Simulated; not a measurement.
# As2Cu2Ga2, PBE: a self-consistent calculation at fixed positions

Program: an electronic-structure code (development build), plane waves with its own PAW datasets. The cell is a known structure type with other elements put in, at an estimated volume. It was generated, and needn't be a real material.

## Input

Lengths are in Å, energies in eV and positions fractional. Keys for the starting density, mixing and convergence are left out.

```yaml
crystal:
  lattice:
    - [4.061321, 0.0, 0.0]
    - [-2.03066, 3.517211, 0.0]
    - [0.0, 0.0, 7.832107]
  atoms:
    - { symbol: As, position: [0.3333, 0.6667, 0.25] }
    - { symbol: As, position: [0.6666, 0.3333, 0.75] }
    - { symbol: Cu, position: [0.3333, 0.6667, 0.75] }
    - { symbol: Cu, position: [0.6666, 0.3333, 0.25] }
    - { symbol: Ga, position: [0.0, 0.0, 0.0] }
    - { symbol: Ga, position: [0.0, 0.0, 0.5] }
kpoints:
  mp_grid: { grid: [5, 5, 3], shift: [0.0, 0.0, 0.0] }
magnetization:
  spin_polarized: false
scf:
  occupations: { method: gaussian, width: 0.2322 }
  lower_state_search: "off"
hamiltonian:
  pseudopotentials: { kind: paw }
  xc: pbe
basis:
  ecutwfc: 420
```

## Result

- Free energy: -30527.9126 eV per cell, -5087.9854 eV per atom (its zero depends on the PAW datasets)
- Energy extrapolated to zero smearing: -30527.8723 eV per cell
- Valence electrons: 94
- k-points at the start of the run: 18
- Spin: not polarised

Electrons near each atom are the smooth valence density's integral over a sphere (radii in Å: As 1.40, Cu 1.40, Ga 1.40). The spheres may overlap, only waves up to 11 Å⁻¹ are summed, and the values aren't ionic charges.

| Atom | Electrons |
|---|---|
| As 1 | 14.07 |
| As 2 | 14.07 |
| Cu 3 | 18.66 |
| Cu 4 | 18.66 |
| Ga 5 | 11.61 |
| Ga 6 | 11.61 |

Long-wave Fourier components of the smooth valence density, as its integral over the cell times exp(-iG·r), in electrons:

| h k l | d, Å | Re | Im |
|---|---|---|---|
| 0 0 2 | 3.916 | -34.9 | 0.00 |
| 0 1 0 | 3.517 | -7.00 | 0.00 |
| 1 -1 0 | 3.517 | -7.02 | -0.01 |
| 1 0 0 | 3.517 | -7.02 | -0.01 |
| 0 1 1 | 3.208 | -7.79 | 0.00 |
| 0 1 -1 | 3.208 | 7.79 | 0.00 |
| 1 -1 1 | 3.208 | -7.79 | 0.00 |
| 1 -1 -1 | 3.208 | 7.79 | 0.00 |
| 1 0 1 | 3.208 | 7.79 | 0.00 |
| 1 0 -1 | 3.208 | -7.79 | 0.00 |
| 0 1 2 | 2.617 | 39.4 | 0.00 |
| 0 1 -2 | 2.617 | 39.4 | 0.00 |
| 1 0 2 | 2.617 | 39.4 | 0.01 |
| 1 0 -2 | 2.617 | 39.4 | 0.01 |

This state isn't known to be the ground state.
